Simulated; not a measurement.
# Na2B2F8, a composed functional: a self-consistent calculation at fixed positions

Program: an electronic-structure code (development build), plane waves with its own PAW datasets. The cell is strained, with displaced atoms. It was generated, and needn't be a real material.

## Input

Lengths are in Å, energies in eV and positions fractional. Keys for the starting density, mixing and convergence are left out.

```yaml
crystal:
  lattice:
    - [3.404053, 3.112507, -0.01582]
    - [3.413266, -3.122566, 0.005379]
    - [0.010372, 0.022993, -6.789176]
  atoms:
    - { symbol: Na, position: [0.660816, 0.35177, 0.748239] }
    - { symbol: Na, position: [0.347498, 0.664748, 0.247621] }
    - { symbol: B, position: [0.166015, 0.841756, 0.746529] }
    - { symbol: B, position: [0.852329, 0.172682, 0.253267] }
    - { symbol: F, position: [0.296095, 0.709514, 0.912182] }
    - { symbol: F, position: [0.707443, 0.300831, 0.413451] }
    - { symbol: F, position: [0.712633, 0.291193, 0.093136] }
    - { symbol: F, position: [0.287963, 0.71074, 0.582777] }
    - { symbol: F, position: [0.203043, 0.141823, 0.744747] }
    - { symbol: F, position: [0.814027, 0.869034, 0.24399] }
    - { symbol: F, position: [0.135186, 0.200852, 0.250743] }
    - { symbol: F, position: [0.862912, 0.820103, 0.75499] }
kpoints:
  mp_grid: { grid: [4, 4, 3], shift: [0.0, 0.0, 0.5] }
magnetization:
  spin_polarized: false
scf:
  occupations: { method: fermi_dirac }
  lower_state_search: "off"
hamiltonian:
  pseudopotentials: { kind: paw }
  xc: { exchange: r2scan, correlation: pbesol }
basis:
  ecutwfc: 500
```

## Result

- Free energy: -9800.4768 eV per cell, -816.7064 eV per atom (its zero depends on the PAW datasets)
- Energy extrapolated to zero smearing: -9800.4768 eV per cell
- Valence electrons: 80
- k-points at the start of the run: 26
- Spin: not polarised

Electrons near each atom are the smooth valence density's integral over a sphere (radii in Å: Na 1.40, B 1.15, F 0.96). The spheres may overlap, only waves up to 11 Å⁻¹ are summed, and the values aren't ionic charges.

| Atom | Electrons |
|---|---|
| Na 1 | 8.24 |
| Na 2 | 8.24 |
| B 3 | 6.21 |
| B 4 | 6.70 |
| F 5 | 6.90 |
| F 6 | 6.91 |
| F 7 | 6.93 |
| F 8 | 6.92 |
| F 9 | 6.88 |
| F 10 | 6.88 |
| F 11 | 6.94 |
| F 12 | 6.88 |

Long-wave Fourier components of the smooth valence density, as its integral over the cell times exp(-iG·r), in electrons:

| h k l | d, Å | Re | Im |
|---|---|---|---|
| 0 0 1 | 6.789 | -0.09 | -0.34 |
| 0 1 0 | 4.608 | -0.39 | -0.09 |
| 1 0 0 | 4.594 | -0.23 | 0.03 |
| 0 1 -1 | 3.818 | 5.23 | 0.40 |
| 1 0 1 | 3.817 | 5.00 | -0.01 |
| 0 1 1 | 3.807 | -4.44 | 0.85 |
| 1 0 -1 | 3.792 | -4.88 | 1.00 |
| 1 1 0 | 3.409 | 28.7 | -1.10 |
| 0 0 2 | 3.394 | -29.1 | -0.81 |
| 1 -1 0 | 3.118 | -4.52 | 0.18 |
| 1 1 1 | 3.050 | -0.66 | -0.07 |
| 1 1 -1 | 3.042 | 0.14 | 0.99 |
| 1 -1 1 | 2.840 | 15.8 | 1.49 |
| 1 -1 -1 | 2.826 | -15.2 | 0.23 |

This state isn't known to be the ground state.
